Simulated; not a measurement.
# Pd2Sb2Yb2, ωPBEh: a self-consistent calculation at fixed positions

Program: an electronic-structure code (development build), plane waves with its own PAW datasets. The cell is strained, with displaced atoms. It was generated, and needn't be a real material.

## Input

Lengths are in Å, energies in eV and positions fractional. Keys for the starting density, mixing and convergence are left out.

```yaml
crystal:
  lattice:
    - [-3.23104, -0.016793, 3.221501]
    - [3.214031, -0.045815, 3.204493]
    - [-0.029022, 6.462648, -0.062608]
  atoms:
    - { symbol: Pd, position: [0.024254, 0.996347, 0.992984] }
    - { symbol: Pd, position: [0.483889, 0.510888, 0.491592] }
    - { symbol: Sb, position: [0.014009, 0.987683, 0.504796] }
    - { symbol: Sb, position: [0.506578, 0.498893, 0.008529] }
    - { symbol: Yb, position: [0.001851, 0.490087, 0.242507] }
    - { symbol: Yb, position: [0.511101, 0.992736, 0.740708] }
kpoints:
  mp_grid: { grid: [2, 2, 2], shift: [0, 0, 0] }
magnetization:
  spin_polarized: false
scf:
  occupations: { method: fermi_dirac, width: 0.0536 }
hamiltonian:
  pseudopotentials: { kind: paw }
  xc: wpbeh
basis:
  ecutwfc: 420
```

## Result

The hybrid ran on the mesh above. Its free energy and density were then corrected to a 4×4×3 mesh, by adding the change that a PBE run showed between the two meshes.

- Free energy: -54486.8536 eV per cell, -9081.1423 eV per atom (its zero depends on the PAW datasets)
- Valence electrons: 114
- k-points at the start of the run: 8
- Spin: not polarised

Electrons near each atom are the smooth valence density's integral over a sphere (radii in Å: Pd 1.40, Sb 1.40, Yb 1.40). The spheres may overlap, only waves up to 11 Å⁻¹ are summed, and the values aren't ionic charges.

| Atom | Electrons |
|---|---|
| Pd 1 | 17.31 |
| Pd 2 | 17.33 |
| Sb 3 | 13.27 |
| Sb 4 | 13.27 |
| Yb 5 | 22.47 |
| Yb 6 | 22.45 |

Long-wave Fourier components of the smooth valence density, as its integral over the cell times exp(-iG·r), in electrons:

| h k l | d, Å | Re | Im |
|---|---|---|---|
| 0 0 1 | 6.462 | -0.25 | -0.47 |
| 1 0 0 | 4.562 | -0.09 | -3.13 |
| 0 1 0 | 4.538 | 0.00 | 1.84 |
| 0 1 -1 | 3.749 | 6.21 | -40.6 |
| 1 0 -1 | 3.740 | 9.37 | 35.2 |
| 1 0 1 | 3.714 | 6.52 | -33.9 |
| 0 1 1 | 3.679 | 2.25 | 37.1 |
| 0 0 2 | 3.231 | 9.08 | -2.81 |
| 1 -1 0 | 3.222 | 8.69 | 1.20 |
| 1 1 0 | 3.212 | 8.90 | -2.07 |
| 1 1 -1 | 2.899 | 1.20 | -1.80 |
| 1 -1 1 | 2.894 | -0.18 | -3.21 |
| 1 -1 -1 | 2.873 | 0.73 | -2.73 |
| 1 1 1 | 2.854 | -1.02 | -2.40 |

This state isn't known to be the ground state.
